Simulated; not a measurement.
# Pb3Yb, PBE0: a self-consistent calculation at fixed positions

Program: an electronic-structure code (development build), plane waves with its own PAW datasets. The cell is a known structure type with other elements put in, at an estimated volume. It was generated, and needn't be a real material.

## Input

Lengths are in Å, energies in eV and positions fractional. Keys for the starting density, mixing and convergence are left out.

```yaml
crystal:
  lattice:
    - [4.78401, 0.0, 0.0]
    - [0.0, 4.78401, 0.0]
    - [0.0, 0.0, 4.78401]
  atoms:
    - { symbol: Pb, position: [0.0, 0.5, 0.5] }
    - { symbol: Pb, position: [0.5, 0.0, 0.5] }
    - { symbol: Pb, position: [0.5, 0.5, 0.0] }
    - { symbol: Yb, position: [0.0, 0.0, 0.0], spin: 1.0 }
kpoints:
  mp_grid: { grid: [2, 2, 2], shift: [0, 0, 0] }
magnetization:
  spin_polarized: true
scf:
  occupations: { method: fermi_dirac }
hamiltonian:
  pseudopotentials: { kind: paw }
  xc: pbe0
basis:
  ecutwfc: 420
```

## Result

The hybrid ran on the mesh above. Its free energy and density were then corrected to a 4×4×4 mesh, by adding the change that a PBE run showed between the two meshes.

- Free energy: -49513.5269 eV per cell, -12378.3817 eV per atom (its zero depends on the PAW datasets)
- Valence electrons: 66
- Spin: collinear
- Total spin moment of the cell: about -0.2 μB

Electrons near each atom are the smooth valence density's integral over a sphere (radii in Å: Pb 1.40, Yb 1.40). The spheres may overlap, only waves up to 11 Å⁻¹ are summed, and the values aren't ionic charges. The spin moments are the program's own, from other spheres that don't overlap.

| Atom | Electrons | Spin moment, μB |
|---|---|---|
| Pb 1 | 12.04 | 0.00 |
| Pb 2 | 12.06 | -0.07 |
| Pb 3 | 12.06 | -0.06 |
| Yb 4 | 22.10 | -0.02 |

Long-wave Fourier components of the smooth valence density, as its integral over the cell times exp(-iG·r), in electrons:

| h k l | d, Å | Re | Im |
|---|---|---|---|
| 0 0 1 | 4.784 | 9.56 | 0.00 |
| 0 1 0 | 4.784 | 9.58 | 0.00 |
| 1 0 0 | 4.784 | 9.52 | 0.00 |
| 0 1 1 | 3.383 | 9.15 | 0.00 |
| 0 1 -1 | 3.383 | 9.15 | 0.00 |
| 1 0 1 | 3.383 | 9.15 | 0.00 |
| 1 0 -1 | 3.383 | 9.15 | 0.00 |
| 1 1 0 | 3.383 | 9.17 | 0.00 |
| 1 -1 0 | 3.383 | 9.17 | 0.00 |
| 1 1 1 | 2.762 | 36.1 | 0.00 |
| 1 1 -1 | 2.762 | 36.1 | 0.00 |
| 1 -1 1 | 2.762 | 36.1 | 0.00 |
| 1 -1 -1 | 2.762 | 36.1 | 0.00 |
| 0 0 2 | 2.392 | 31.2 | 0.00 |

This state isn't known to be the ground state.
